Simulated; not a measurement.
# Tb2Cu2P2O2, a composed functional: a self-consistent calculation at fixed positions

Program: an electronic-structure code (development build), plane waves with its own PAW datasets. The cell is a known structure type with other elements put in, at an estimated volume. It was generated, and needn't be a real material.

## Input

Lengths are in Å, energies in eV and positions fractional. Keys for the starting density, mixing and convergence are left out.

```yaml
crystal:
  lattice:
    - [3.846585, 0.0, 0.0]
    - [0.0, 3.846585, 0.0]
    - [0.0, 0.0, 8.366324]
  atoms:
    - { symbol: Tb, position: [0.25, 0.25, 0.66522] }
    - { symbol: Tb, position: [0.75, 0.75, 0.33478] }
    - { symbol: Cu, position: [0.75, 0.25, 0.0] }
    - { symbol: Cu, position: [0.25, 0.75, 0.0] }
    - { symbol: P, position: [0.25, 0.25, 0.1782] }
    - { symbol: P, position: [0.75, 0.75, 0.8218] }
    - { symbol: O, position: [0.75, 0.25, 0.5] }
    - { symbol: O, position: [0.25, 0.75, 0.5] }
kpoints:
  mp_grid: { grid: [5, 5, 2], shift: [0.0, 0.0, 0.0] }
magnetization:
  spin_polarized: false
scf:
  occupations: { method: fermi_dirac }
  lower_state_search: "off"
hamiltonian:
  pseudopotentials: { kind: paw }
  xc: { exchange: { rpbe: 0.8, rpw86: 0.2 }, correlation: pbe }
basis:
  ecutwfc: 420
```

## Result

- Free energy: -35859.7895 eV per cell, -4482.4737 eV per atom (its zero depends on the PAW datasets)
- Energy extrapolated to zero smearing: -35859.0847 eV per cell
- Valence electrons: 98
- k-points at the start of the run: 12
- Spin: not polarised

Electrons near each atom are the smooth valence density's integral over a sphere (radii in Å: Tb 1.40, Cu 1.40, P 1.39, O 0.95). The spheres may overlap, only waves up to 11 Å⁻¹ are summed, and the values aren't ionic charges.

| Atom | Electrons |
|---|---|
| Tb 1 | 16.82 |
| Tb 2 | 16.82 |
| Cu 3 | 18.70 |
| Cu 4 | 18.70 |
| P 5 | 4.57 |
| P 6 | 4.57 |
| O 7 | 5.60 |
| O 8 | 5.60 |

Long-wave Fourier components of the smooth valence density, as its integral over the cell times exp(-iG·r), in electrons:

| h k l | d, Å | Re | Im |
|---|---|---|---|
| 0 0 1 | 8.366 | 10.9 | 0.00 |
| 0 0 2 | 4.183 | 25.7 | 0.00 |
| 0 1 1 | 3.495 | 18.0 | 0.00 |
| 0 1 -1 | 3.495 | -18.0 | 0.00 |
| 1 0 1 | 3.495 | 18.0 | 0.00 |
| 1 0 -1 | 3.495 | -18.0 | 0.00 |
| 0 1 2 | 2.832 | -21.8 | 0.00 |
| 0 1 -2 | 2.832 | 21.8 | 0.00 |
| 1 0 2 | 2.832 | -21.8 | 0.00 |
| 1 0 -2 | 2.832 | 21.8 | 0.00 |
| 0 0 3 | 2.789 | 38.5 | 0.00 |
| 1 1 0 | 2.720 | 12.0 | 0.00 |
| 1 -1 0 | 2.720 | -12.0 | 0.00 |
| 1 1 1 | 2.587 | 28.3 | 0.00 |

This state isn't known to be the ground state.
